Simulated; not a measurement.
# NaHI2, PBEsol: a self-consistent calculation at fixed positions

Program: an electronic-structure code (development build), plane waves with its own PAW datasets. The cell is a known structure type with other elements put in, then strained and with its atoms displaced. It was generated, and needn't be a real material.

## Input

Lengths are in Å, energies in eV and positions fractional. Keys for the starting density, mixing and convergence are left out.

```yaml
crystal:
  lattice:
    - [1.669979, -4.284842, -0.004733]
    - [-0.060038, 2.400557, -3.853447]
    - [4.979044, 4.110462, -0.001276]
  atoms:
    - { symbol: Na, position: [0.985353, 0.996685, 0.983063], spin: 0.25 }
    - { symbol: H, position: [0.524064, 0.531619, 0.506653], spin: 0.25 }
    - { symbol: I, position: [0.423899, 0.585784, 0.238513], spin: 0.25 }
    - { symbol: I, position: [0.600157, 0.434835, 0.751929], spin: 0.25 }
kpoints:
  mp_grid: { grid: [5, 5, 3], shift: [0.5, 0.0, 0.0] }
magnetization:
  spin_polarized: true
scf:
  occupations: { method: fermi_dirac, width: 0.0226 }
hamiltonian:
  pseudopotentials: { kind: paw }
  xc: pbesol
basis:
  ecutwfc: 420
total_charge: 1.0
```

## Result

- Free energy: -16360.2239 eV per cell, -4090.0560 eV per atom (its zero depends on the PAW datasets)
- Energy extrapolated to zero smearing: -16360.2213 eV per cell
- Valence electrons: 43
- k-points at the start of the run: 38
- Spin: collinear, with every site's spin moment under 0.01 μB

Electrons near each atom are the smooth valence density's integral over a sphere (radii in Å: Na 1.40, H 0.66, I 1.40). The spheres may overlap, only waves up to 11 Å⁻¹ are summed, and the values aren't ionic charges.

| Atom | Electrons |
|---|---|
| Na 1 | 8.29 |
| H 2 | 0.91 |
| I 3 | 15.09 |
| I 4 | 15.22 |

Long-wave Fourier components of the smooth valence density, as its integral over the cell times exp(-iG·r), in electrons:

| h k l | d, Å | Re | Im |
|---|---|---|---|
| 0 0 1 | 5.998 | 8.39 | 0.91 |
| 1 0 0 | 3.924 | -14.1 | 2.35 |
| 0 1 0 | 3.855 | -14.8 | 1.68 |
| 1 -1 -1 | 3.825 | -13.4 | 0.50 |
| 1 -1 0 | 3.672 | 19.9 | 0.40 |
| 1 0 -1 | 3.601 | 19.0 | -1.35 |
| 0 1 1 | 3.601 | 17.3 | 0.40 |
| 1 0 1 | 3.037 | -4.27 | 1.72 |
| 0 0 2 | 2.999 | -13.2 | 0.15 |
| 0 1 -1 | 2.975 | -2.62 | 0.30 |
| 1 -1 -2 | 2.909 | -4.40 | -0.02 |
| 1 -1 1 | 2.716 | 21.9 | 1.45 |
| 0 1 2 | 2.648 | 22.3 | 1.55 |
| 1 0 -2 | 2.627 | 21.5 | -2.90 |

This state isn't known to be the ground state.
